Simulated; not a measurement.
# Rb2Cd2F12, r2SCAN: a self-consistent calculation at fixed positions

Program: an electronic-structure code (development build), plane waves with its own PAW datasets. The cell is a known structure type with other elements put in, at an estimated volume. It was generated, and needn't be a real material.

## Input

Lengths are in Å, energies in eV and positions fractional. Keys for the starting density, mixing and convergence are left out.

```yaml
crystal:
  lattice:
    - [4.019464, 6.005498, 0.0]
    - [4.019464, -6.005498, 0.0]
    - [0.0, 0.0, -5.853975]
  atoms:
    - { symbol: Rb, position: [0.25, 0.75, 0.5468] }
    - { symbol: Rb, position: [0.75, 0.25, 0.4532] }
    - { symbol: Cd, position: [0.5, 0.0, 0.0] }
    - { symbol: Cd, position: [0.0, 0.5, 0.0] }
    - { symbol: F, position: [0.4294, 0.5706, 0.8541] }
    - { symbol: F, position: [0.0706, 0.9294, 0.8541] }
    - { symbol: F, position: [0.5706, 0.4294, 0.1459] }
    - { symbol: F, position: [0.9294, 0.0706, 0.1459] }
    - { symbol: F, position: [0.6855, 0.9263, 0.7524] }
    - { symbol: F, position: [0.8145, 0.5737, 0.7524] }
    - { symbol: F, position: [0.9263, 0.6855, 0.2476] }
    - { symbol: F, position: [0.5737, 0.8145, 0.2476] }
    - { symbol: F, position: [0.3145, 0.0737, 0.2476] }
    - { symbol: F, position: [0.1855, 0.4263, 0.2476] }
    - { symbol: F, position: [0.0737, 0.3145, 0.7524] }
    - { symbol: F, position: [0.4263, 0.1855, 0.7524] }
kpoints:
  mp_grid: { grid: [3, 3, 3], shift: [0.0, 0.0, 0.0] }
magnetization:
  spin_polarized: false
scf:
  occupations: { method: cold, width: 0.0533 }
  lower_state_search: "off"
hamiltonian:
  pseudopotentials: { kind: paw }
  xc: r2scan
basis:
  ecutwfc: 500
```

## Result

- Free energy: -32790.6426 eV per cell, -2049.4152 eV per atom (its zero depends on the PAW datasets)
- Energy extrapolated to zero smearing: -32790.6403 eV per cell
- Valence electrons: 142
- k-points at the start of the run: 8
- Spin: not polarised

Electrons near each atom are the smooth valence density's integral over a sphere (radii in Å: Rb 1.40, Cd 1.40, F 0.96). The spheres may overlap, only waves up to 11 Å⁻¹ are summed, and the values aren't ionic charges.

| Atom | Electrons |
|---|---|
| Rb 1 | 7.48 |
| Rb 2 | 7.48 |
| Cd 3 | 18.53 |
| Cd 4 | 18.53 |
| F 5 | 6.39 |
| F 6 | 6.39 |
| F 7 | 6.39 |
| F 8 | 6.39 |
| F 9 | 6.54 |
| F 10 | 6.54 |
| F 11 | 6.54 |
| F 12 | 6.54 |
| F 13 | 6.54 |
| F 14 | 6.54 |
| F 15 | 6.54 |
| F 16 | 6.54 |

Long-wave Fourier components of the smooth valence density, as its integral over the cell times exp(-iG·r), in electrons:

| h k l | d, Å | Re | Im |
|---|---|---|---|
| 1 -1 0 | 6.005 | -29.1 | 0.00 |
| 0 0 1 | 5.854 | 38.2 | 0.00 |
| 0 1 1 | 4.403 | -0.04 | 0.00 |
| 0 1 -1 | 4.403 | 0.04 | 0.00 |
| 1 0 1 | 4.403 | 0.04 | 0.00 |
| 1 0 -1 | 4.403 | -0.04 | 0.00 |
| 1 -1 1 | 4.192 | -10.8 | 0.00 |
| 1 -1 -1 | 4.192 | -10.8 | 0.00 |
| 1 1 0 | 4.019 | -33.2 | 0.00 |
| 2 0 0 | 3.340 | 31.4 | 0.00 |
| 0 2 0 | 3.340 | 31.4 | 0.00 |
| 1 1 1 | 3.314 | -24.2 | 0.00 |
| 1 1 -1 | 3.314 | -24.2 | 0.00 |
| 1 -2 1 | 3.057 | 2.67 | 0.00 |

This state isn't known to be the ground state.
